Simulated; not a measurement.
# Ag2Se4Ga2, B3LYP: a self-consistent calculation at fixed positions

Program: an electronic-structure code (development build), plane waves with its own PAW datasets. The cell is a crystal's, with a point defect. It was generated, and needn't be a real material.

## Input

Lengths are in Å, energies in eV and positions fractional. Keys for the starting density, mixing and convergence are left out.

```yaml
crystal:
  lattice:
    - [-0.005904, 5.975075, -0.022184]
    - [5.963329, -0.005904, 0.022537]
    - [2.958581, 3.004402, -5.253972]
  atoms:
    - { symbol: Ag, position: [0.993975, 0.99876, 0.005192] }
    - { symbol: Ag, position: [0.753043, 0.245156, 0.499589] }
    - { symbol: Se, position: [0.500584, 0.500502, 0.004306] }
    - { symbol: Ga, position: [0.245675, 0.747152, 0.509581] }
    - { symbol: Ga, position: [0.374136, 0.396342, 0.7573] }
    - { symbol: Se, position: [0.597567, 0.12411, 0.251767] }
    - { symbol: Se, position: [0.888617, 0.846499, 0.737624] }
    - { symbol: Se, position: [0.157972, 0.621119, 0.256839] }
kpoints:
  mp_grid: { grid: [2, 2, 2], shift: [0, 0, 0] }
magnetization:
  spin_polarized: false
scf:
  occupations: { method: fermi_dirac, width: 0.0955 }
hamiltonian:
  pseudopotentials: { kind: paw }
  xc: b3lyp
basis:
  ecutwfc: 420
```

## Result

The hybrid ran on the mesh above. Its free energy and density were then corrected to a 4×4×4 mesh, by adding the change that a BLYP run showed between the two meshes.

- Free energy: -44706.1599 eV per cell, -5588.2700 eV per atom (its zero depends on the PAW datasets)
- Valence electrons: 128
- k-points at the start of the run: 8
- Spin: not polarised

Electrons near each atom are the smooth valence density's integral over a sphere (radii in Å: Ag 1.40, Se 1.40, Ga 1.40). The spheres may overlap, only waves up to 11 Å⁻¹ are summed, and the values aren't ionic charges.

| Atom | Electrons |
|---|---|
| Ag 1 | 18.15 |
| Ag 2 | 18.16 |
| Se 3 | 15.19 |
| Ga 4 | 12.36 |
| Ga 5 | 12.10 |
| Se 6 | 15.15 |
| Se 7 | 15.23 |
| Se 8 | 15.16 |

Long-wave Fourier components of the smooth valence density, as its integral over the cell times exp(-iG·r), in electrons:

| h k l | d, Å | Re | Im |
|---|---|---|---|
| 0 0 1 | 5.254 | 1.17 | -2.78 |
| 1 0 1 | 5.211 | -3.05 | 1.08 |
| 0 1 0 | 5.203 | 1.73 | -0.65 |
| 1 0 0 | 5.177 | 2.18 | 3.08 |
| 0 1 1 | 5.169 | -3.68 | 2.77 |
| 1 -1 0 | 4.225 | -0.10 | -0.02 |
| 1 1 1 | 4.217 | 4.39 | -1.43 |
| 1 -1 1 | 3.310 | 50.5 | 41.8 |
| 1 1 0 | 3.289 | 48.0 | 44.7 |
| 1 1 2 | 3.288 | 47.3 | -44.4 |
| 1 -1 -1 | 3.275 | 45.4 | -41.7 |
| 1 0 2 | 3.032 | 4.63 | 4.76 |
| 0 1 -1 | 3.030 | 5.38 | 3.62 |
| 1 0 -1 | 3.012 | 3.03 | -8.40 |

This state isn't known to be the ground state.
